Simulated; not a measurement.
# Ni3Tb2, a composed functional: a self-consistent calculation at fixed positions

Program: an electronic-structure code (development build), plane waves with its own PAW datasets. The system is an isolated atom, molecule or cluster in a periodic box.

## Input

Lengths are in Å, energies in eV and positions fractional. Keys for the starting density, mixing and convergence are left out.

```yaml
crystal:
  lattice:
    - [14.022573, 0.0, 0.0]
    - [0.0, 14.022573, 0.0]
    - [0.0, 0.0, 14.022573]
  atoms:
    - { symbol: Ni, position: [0.5, 0.5, 0.5] }
    - { symbol: Tb, position: [0.370076982, 0.5, 0.342838579] }
    - { symbol: Tb, position: [0.5, 0.629923018, 0.657161421] }
    - { symbol: Ni, position: [0.629923018, 0.629923018, 0.5] }
    - { symbol: Ni, position: [0.370076982, 0.370076982, 0.5] }
kpoints:
  mp_grid: { grid: [1, 1, 1], shift: [0.0, 0.0, 0.0] }
magnetization:
  spin_polarized: false
scf:
  occupations: { method: fermi_dirac }
  lower_state_search: "off"
hamiltonian:
  pseudopotentials: { kind: paw }
  xc: { exchange: { b88: 0.47, rpbe: 0.53 }, correlation: lyp }
basis:
  ecutwfc: 420
```

## Result

- Free energy: -37434.4407 eV per cell, -7486.8881 eV per atom (its zero depends on the PAW datasets)
- Energy extrapolated to zero smearing: -37433.8781 eV per cell
- Valence electrons: 92
- k-points at the start of the run: 1
- Spin: not polarised

Electrons near each atom are the smooth valence density's integral over a sphere (radii in Å: Ni 1.38, Tb 1.40). The spheres may overlap, only waves up to 11 Å⁻¹ are summed, and the values aren't ionic charges.

| Atom | Electrons |
|---|---|
| Ni 1 | 17.25 |
| Tb 2 | 16.79 |
| Tb 3 | 16.79 |
| Ni 4 | 17.10 |
| Ni 5 | 17.10 |

Long-wave Fourier components of the smooth valence density, as its integral over the cell times exp(-iG·r), in electrons:

| h k l | d, Å | Re | Im |
|---|---|---|---|
| 0 0 1 | 14.023 | -73.8 | 0.00 |
| 0 1 0 | 14.023 | -73.0 | 13.2 |
| 1 0 0 | 14.023 | -73.0 | -13.2 |
| 0 1 1 | 9.915 | 47.5 | -2.48 |
| 0 1 -1 | 9.915 | 69.0 | -11.7 |
| 1 0 1 | 9.915 | 47.5 | 2.48 |
| 1 0 -1 | 9.915 | 69.0 | 11.7 |
| 1 1 0 | 9.915 | 39.6 | 0.00 |
| 1 -1 0 | 9.915 | 77.1 | 25.8 |
| 1 1 1 | 8.096 | -7.44 | 0.00 |
| 1 1 -1 | 8.096 | -49.1 | 0.00 |
| 1 -1 1 | 8.096 | -65.1 | -13.9 |
| 1 -1 -1 | 8.096 | -65.1 | -13.9 |
| 0 0 2 | 7.011 | 38.2 | 0.00 |

This state isn't known to be the ground state.
